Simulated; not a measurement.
# LiRb2OsO6, PBE: a self-consistent calculation at fixed positions

Program: an electronic-structure code (development build), plane waves with its own PAW datasets. The cell is a known structure type with other elements put in, at an estimated volume. It was generated, and needn't be a real material.

## Input

Lengths are in Å, energies in eV and positions fractional. Keys for the starting density, mixing and convergence are left out.

```yaml
crystal:
  lattice:
    - [0.0, 4.199657, 4.199657]
    - [4.199657, 0.0, 4.199657]
    - [4.199657, 4.199657, 0.0]
  atoms:
    - { symbol: Li, position: [0.5, 0.5, 0.5] }
    - { symbol: Rb, position: [0.25, 0.25, 0.25] }
    - { symbol: Rb, position: [0.75, 0.75, 0.75] }
    - { symbol: Os, position: [0.0, 0.0, 0.0] }
    - { symbol: O, position: [0.767, 0.233, 0.233] }
    - { symbol: O, position: [0.233, 0.767, 0.233] }
    - { symbol: O, position: [0.233, 0.767, 0.767] }
    - { symbol: O, position: [0.767, 0.233, 0.767] }
    - { symbol: O, position: [0.233, 0.233, 0.767] }
    - { symbol: O, position: [0.767, 0.767, 0.233] }
kpoints:
  mp_grid: { grid: [4, 4, 4], shift: [0.0, 0.0, 0.0] }
magnetization:
  spin_polarized: false
scf:
  occupations: { method: fermi_dirac }
  lower_state_search: "off"
hamiltonian:
  pseudopotentials: { kind: paw }
  xc: pbe
basis:
  ecutwfc: 420
```

## Result

- Free energy: -21525.7619 eV per cell, -2152.5762 eV per atom (its zero depends on the PAW datasets)
- Energy extrapolated to zero smearing: -21525.6521 eV per cell
- Valence electrons: 73
- k-points at the start of the run: 8
- Spin: not polarised

Electrons near each atom are the smooth valence density's integral over a sphere (radii in Å: Li 1.40, Rb 1.40, Os 1.40, O 0.95). The spheres may overlap, only waves up to 11 Å⁻¹ are summed, and the values aren't ionic charges.

| Atom | Electrons |
|---|---|
| Li 1 | 2.73 |
| Rb 2 | 7.50 |
| Rb 3 | 7.50 |
| Os 4 | 15.37 |
| O 5 | 5.54 |
| O 6 | 5.54 |
| O 7 | 5.54 |
| O 8 | 5.54 |
| O 9 | 5.54 |
| O 10 | 5.54 |

Long-wave Fourier components of the smooth valence density, as its integral over the cell times exp(-iG·r), in electrons:

| h k l | d, Å | Re | Im |
|---|---|---|---|
| 0 1 0 | 4.849 | 13.4 | 0.00 |
| 1 0 0 | 4.849 | 13.4 | 0.00 |
| 1 1 1 | 4.849 | 13.4 | 0.00 |
| 0 0 1 | 4.849 | 13.4 | 0.00 |
| 0 1 1 | 4.200 | 12.4 | 0.00 |
| 1 0 1 | 4.200 | 12.4 | 0.00 |
| 1 1 0 | 4.200 | 12.4 | 0.00 |
| 1 -1 0 | 2.970 | 10.3 | 0.00 |
| 0 1 -1 | 2.970 | 10.3 | 0.00 |
| 1 0 -1 | 2.970 | 10.3 | 0.00 |
| 1 1 2 | 2.970 | 10.3 | 0.00 |
| 1 2 1 | 2.970 | 10.3 | 0.00 |
| 2 1 1 | 2.970 | 10.3 | 0.00 |
| 0 2 1 | 2.533 | 4.73 | 0.00 |

This state isn't known to be the ground state.
